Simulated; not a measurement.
# BaZn4IrSi2, a composed functional +U: a self-consistent calculation at fixed positions

Program: an electronic-structure code (development build), plane waves with its own PAW datasets. The cell is a crystal's, with a point defect. It was generated, and needn't be a real material.

## Input

Lengths are in Å, energies in eV and positions fractional. Keys for the starting density, mixing and convergence are left out.

```yaml
crystal:
  lattice:
    - [4.510318, -0.086676, -0.02532]
    - [-0.086676, 4.478469, 0.032052]
    - [-0.047301, 0.059879, 8.522645]
  atoms:
    - { symbol: Ba, position: [0.021875, 0.010718, 0.015382] }
    - { symbol: Zn, position: [0.991686, 0.518786, 0.321007] }
    - { symbol: Zn, position: [0.492331, 0.990572, 0.313805] }
    - { symbol: Zn, position: [0.016827, 0.502307, 0.677242] }
    - { symbol: Zn, position: [0.508087, 0.985452, 0.689357] }
    - { symbol: Ir, position: [4.9e-05, 0.010383, 0.512136] }
    - { symbol: Si, position: [0.475585, 0.493427, 0.135352] }
    - { symbol: Si, position: [0.503447, 0.508876, 0.852105] }
kpoints:
  mp_grid: { grid: [4, 4, 2], shift: [0.5, 0.0, 0.0] }
magnetization:
  spin_polarized: false
scf:
  occupations: { method: gaussian, width: 0.0474 }
  lower_state_search: "off"
hamiltonian:
  pseudopotentials: { kind: paw }
  xc: { exchange: r2scan, correlation: pbesol }
  hubbard:
    projectors: all-electron-ortho-atomic
    sites: [{ species: Ir, l: d, u_eff: 2.47 }]
basis:
  ecutwfc: 500
```

## Result

- Free energy: -32540.5771 eV per cell, -4067.5721 eV per atom (its zero depends on the PAW datasets)
- Energy extrapolated to zero smearing: -32540.5747 eV per cell
- Valence electrons: 83
- k-points at the start of the run: 16
- Spin: not polarised

Electrons near each atom are the smooth valence density's integral over a sphere (radii in Å: Ba 1.40, Zn 1.40, Ir 1.40, Si 1.40). The spheres may overlap, only waves up to 11 Å⁻¹ are summed, and the values aren't ionic charges.

| Atom | Electrons |
|---|---|
| Ba 1 | 7.42 |
| Zn 2 | 11.08 |
| Zn 3 | 11.06 |
| Zn 4 | 11.17 |
| Zn 5 | 11.15 |
| Ir 6 | 15.91 |
| Si 7 | 3.28 |
| Si 8 | 3.26 |

Eigenvalues of the Hubbard occupation matrices (for one spin):

- Ir 6 5d: 0.81 0.86 0.88 0.91 0.96

Long-wave Fourier components of the smooth valence density, as its integral over the cell times exp(-iG·r), in electrons:

| h k l | d, Å | Re | Im |
|---|---|---|---|
| 0 0 1 | 8.522 | -21.7 | 0.59 |
| 1 0 0 | 4.508 | 14.7 | -1.63 |
| 0 1 0 | 4.476 | 14.5 | 1.60 |
| 0 0 2 | 4.261 | -8.67 | -3.02 |
| 1 0 -1 | 4.002 | -11.1 | -0.87 |
| 0 1 1 | 3.985 | -8.31 | -0.22 |
| 1 0 1 | 3.967 | -10.8 | -0.45 |
| 0 1 -1 | 3.940 | -9.21 | -1.01 |
| 1 -1 0 | 3.239 | -17.5 | 1.29 |
| 1 1 0 | 3.117 | -18.0 | -0.93 |
| 1 0 -2 | 3.113 | 16.6 | 2.34 |
| 0 1 2 | 3.108 | 11.9 | -4.34 |
| 1 0 2 | 3.080 | 14.9 | -2.74 |
| 0 1 -2 | 3.065 | 13.2 | -0.78 |

This state isn't known to be the ground state.
